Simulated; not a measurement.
# Sb2Rb2Mn2, r2SCAN: a self-consistent calculation at fixed positions

Program: an electronic-structure code (development build), plane waves with its own PAW datasets. The cell matches entry 1538916 of the Crystallography Open Database, at 1.024 times its volume per atom.

## Input

Lengths are in Å, energies in eV and positions fractional. Keys for the starting density, mixing and convergence are left out.

```yaml
crystal:
  lattice:
    - [4.770348, 0.0, 0.0]
    - [0.0, 4.770348, 0.0]
    - [0.0, 0.0, 8.531373]
  atoms:
    - { symbol: Sb, position: [0.0, 0.5, 0.178] }
    - { symbol: Sb, position: [0.5, 0.0, 0.822] }
    - { symbol: Rb, position: [0.0, 0.5, 0.646] }
    - { symbol: Rb, position: [0.5, 0.0, 0.354] }
    - { symbol: Mn, position: [0.0, 0.0, 0.0] }
    - { symbol: Mn, position: [0.5, 0.5, 0.0] }
kpoints:
  mp_grid: { grid: [4, 4, 2], shift: [0.0, 0.0, 0.5] }
magnetization:
  spin_polarized: false
scf:
  occupations: { method: cold, width: 0.0555 }
  lower_state_search: "off"
hamiltonian:
  pseudopotentials: { kind: paw }
  xc: r2scan
basis:
  ecutwfc: 500
```

## Result

- Free energy: -27358.9395 eV per cell, -4559.8233 eV per atom (its zero depends on the PAW datasets)
- Energy extrapolated to zero smearing: -27358.9424 eV per cell
- Valence electrons: 78
- k-points at the start of the run: 6
- Spin: not polarised

Electrons near each atom are the smooth valence density's integral over a sphere (radii in Å: Sb 1.40, Rb 1.40, Mn 1.40). The spheres may overlap, only waves up to 11 Å⁻¹ are summed, and the values aren't ionic charges.

| Atom | Electrons |
|---|---|
| Sb 1 | 13.12 |
| Sb 2 | 13.12 |
| Rb 3 | 7.47 |
| Rb 4 | 7.47 |
| Mn 5 | 14.04 |
| Mn 6 | 14.04 |

Long-wave Fourier components of the smooth valence density, as its integral over the cell times exp(-iG·r), in electrons:

| h k l | d, Å | Re | Im |
|---|---|---|---|
| 0 0 1 | 8.531 | 31.2 | 0.00 |
| 0 0 2 | 4.266 | 7.30 | 0.00 |
| 0 1 1 | 4.164 | 0.00 | 11.0 |
| 0 1 -1 | 4.164 | 0.00 | -11.0 |
| 1 0 1 | 4.164 | 0.00 | -11.0 |
| 1 0 -1 | 4.164 | 0.00 | 11.0 |
| 1 1 0 | 3.373 | -6.95 | 0.00 |
| 1 -1 0 | 3.373 | -6.95 | 0.00 |
| 0 1 2 | 3.180 | 0.00 | 23.1 |
| 0 1 -2 | 3.180 | 0.00 | -23.1 |
| 1 0 2 | 3.180 | 0.00 | -23.1 |
| 1 0 -2 | 3.180 | 0.00 | 23.1 |
| 1 1 1 | 3.137 | 18.7 | 0.00 |
| 1 1 -1 | 3.137 | 18.7 | 0.00 |

This state isn't known to be the ground state.
